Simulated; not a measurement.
# Ce3Tl, a composed functional: a self-consistent calculation at fixed positions

Program: an electronic-structure code (development build), plane waves with its own PAW datasets. The cell is a crystal's, with a point defect. It was generated, and needn't be a real material.

## Input

Lengths are in Å, energies in eV and positions fractional. Keys for the starting density, mixing and convergence are left out.

```yaml
crystal:
  lattice:
    - [4.88086, 0.027276, 0.015608]
    - [0.027276, 4.861761, -0.012138]
    - [0.015608, -0.012138, 4.906915]
  atoms:
    - { symbol: Ce, position: [0.998331, 0.48654, 0.509864] }
    - { symbol: Ce, position: [0.48198, 0.966268, 0.510967] }
    - { symbol: Tl, position: [0.520632, 0.52583, 0.99446] }
    - { symbol: Ce, position: [0.009615, 0.981005, 0.014276] }
kpoints:
  mp_grid: { grid: [4, 4, 4], shift: [0.0, 0.0, 0.0] }
magnetization:
  spin_polarized: false
scf:
  occupations: { method: fermi_dirac }
  lower_state_search: "off"
hamiltonian:
  pseudopotentials: { kind: paw }
  xc: { exchange: { rpw86: 0.66, slater: 0.34 }, correlation: pbe }
basis:
  ecutwfc: 420
```

## Result

- Free energy: -30957.6818 eV per cell, -7739.4205 eV per atom (its zero depends on the PAW datasets)
- Energy extrapolated to zero smearing: -30957.4019 eV per cell
- Valence electrons: 49
- k-points at the start of the run: 36
- Spin: not polarised

Electrons near each atom are the smooth valence density's integral over a sphere (radii in Å: Ce 1.40, Tl 1.40). The spheres may overlap, only waves up to 11 Å⁻¹ are summed, and the values aren't ionic charges.

| Atom | Electrons |
|---|---|
| Ce 1 | 9.43 |
| Ce 2 | 9.44 |
| Tl 3 | 11.43 |
| Ce 4 | 9.43 |

Long-wave Fourier components of the smooth valence density, as the integral over the cell of the density times exp(-iG·r), in electrons:

| h k l | d, Å | Re | Im |
|---|---|---|---|
| 0 0 1 | 4.907 | 1.95 | 0.69 |
| 1 0 0 | 4.881 | -1.84 | -0.03 |
| 0 1 0 | 4.862 | -2.05 | 3.64 |
| 1 0 1 | 3.471 | -2.39 | 0.46 |
| 1 1 0 | 3.464 | 2.35 | -4.30 |
| 0 1 -1 | 3.462 | -2.17 | 1.97 |
| 1 0 -1 | 3.449 | -2.34 | 2.08 |
| 0 1 1 | 3.445 | -2.26 | 0.49 |
| 1 -1 0 | 3.425 | 2.32 | 0.20 |
| 1 1 1 | 2.831 | 18.3 | -0.59 |
| 1 1 -1 | 2.829 | 17.8 | 0.74 |
| 1 -1 1 | 2.819 | 18.2 | -1.86 |
| 1 -1 -1 | 2.798 | 18.2 | -0.53 |
| 0 0 2 | 2.453 | 14.1 | -0.93 |

This state isn't known to be the ground state. Spin polarisation was switched off, and a magnetic state may lie much lower.
